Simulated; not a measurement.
# Tm2As4Cu2, PBE: a self-consistent calculation at fixed positions

Program: an electronic-structure code (development build), plane waves with its own PAW datasets. The cell matches entry 8100828 of the Crystallography Open Database, at 1.001 times its volume per atom.

## Input

Lengths are in Å, energies in eV and positions fractional. Keys for the starting density, mixing and convergence are left out.

```yaml
crystal:
  lattice:
    - [3.855079, 0.0, 0.0]
    - [0.0, 3.855079, 0.0]
    - [0.0, 0.0, 9.780738]
  atoms:
    - { symbol: Tm, position: [0.25, 0.25, 0.23632] }
    - { symbol: Tm, position: [0.75, 0.75, 0.76368] }
    - { symbol: As, position: [0.75, 0.25, 0.0] }
    - { symbol: As, position: [0.25, 0.75, 0.0] }
    - { symbol: As, position: [0.75, 0.75, 0.33565] }
    - { symbol: As, position: [0.25, 0.25, 0.66435] }
    - { symbol: Cu, position: [0.75, 0.25, 0.5] }
    - { symbol: Cu, position: [0.25, 0.75, 0.5] }
kpoints:
  mp_grid: { grid: [5, 5, 2], shift: [0.5, 0.5, 0.5] }
magnetization:
  spin_polarized: false
scf:
  occupations: { method: fermi_dirac }
  lower_state_search: "off"
hamiltonian:
  pseudopotentials: { kind: paw }
  xc: pbe
basis:
  ecutwfc: 420
```

## Result

- Free energy: -58503.2630 eV per cell, -7312.9079 eV per atom (its zero depends on the PAW datasets)
- Energy extrapolated to zero smearing: -58502.8990 eV per cell
- Valence electrons: 144
- k-points at the start of the run: 6
- Spin: not polarised

Electrons near each atom are the smooth valence density's integral over a sphere (radii in Å: Tm 1.40, As 1.40, Cu 1.40). The spheres may overlap, only waves up to 11 Å⁻¹ are summed, and the values aren't ionic charges.

| Atom | Electrons |
|---|---|
| Tm 1 | 20.97 |
| Tm 2 | 20.97 |
| As 3 | 14.07 |
| As 4 | 14.07 |
| As 5 | 14.27 |
| As 6 | 14.27 |
| Cu 7 | 18.70 |
| Cu 8 | 18.70 |

Long-wave Fourier components of the smooth valence density, as its integral over the cell times exp(-iG·r), in electrons:

| h k l | d, Å | Re | Im |
|---|---|---|---|
| 0 0 1 | 9.781 | -19.2 | 0.00 |
| 0 0 2 | 4.890 | 8.90 | 0.00 |
| 0 1 1 | 3.587 | -15.2 | 0.00 |
| 0 1 -1 | 3.587 | 15.2 | 0.00 |
| 1 0 1 | 3.587 | -15.2 | 0.00 |
| 1 0 -1 | 3.587 | 15.2 | 0.00 |
| 0 0 3 | 3.260 | 3.62 | 0.00 |
| 0 1 2 | 3.027 | -23.2 | 0.00 |
| 0 1 -2 | 3.027 | 23.2 | 0.00 |
| 1 0 2 | 3.027 | -23.2 | 0.00 |
| 1 0 -2 | 3.027 | 23.2 | 0.00 |
| 1 1 0 | 2.726 | -1.85 | 0.00 |
| 1 -1 0 | 2.726 | 1.85 | 0.00 |
| 1 1 1 | 2.626 | -2.06 | 0.00 |

This state isn't known to be the ground state.
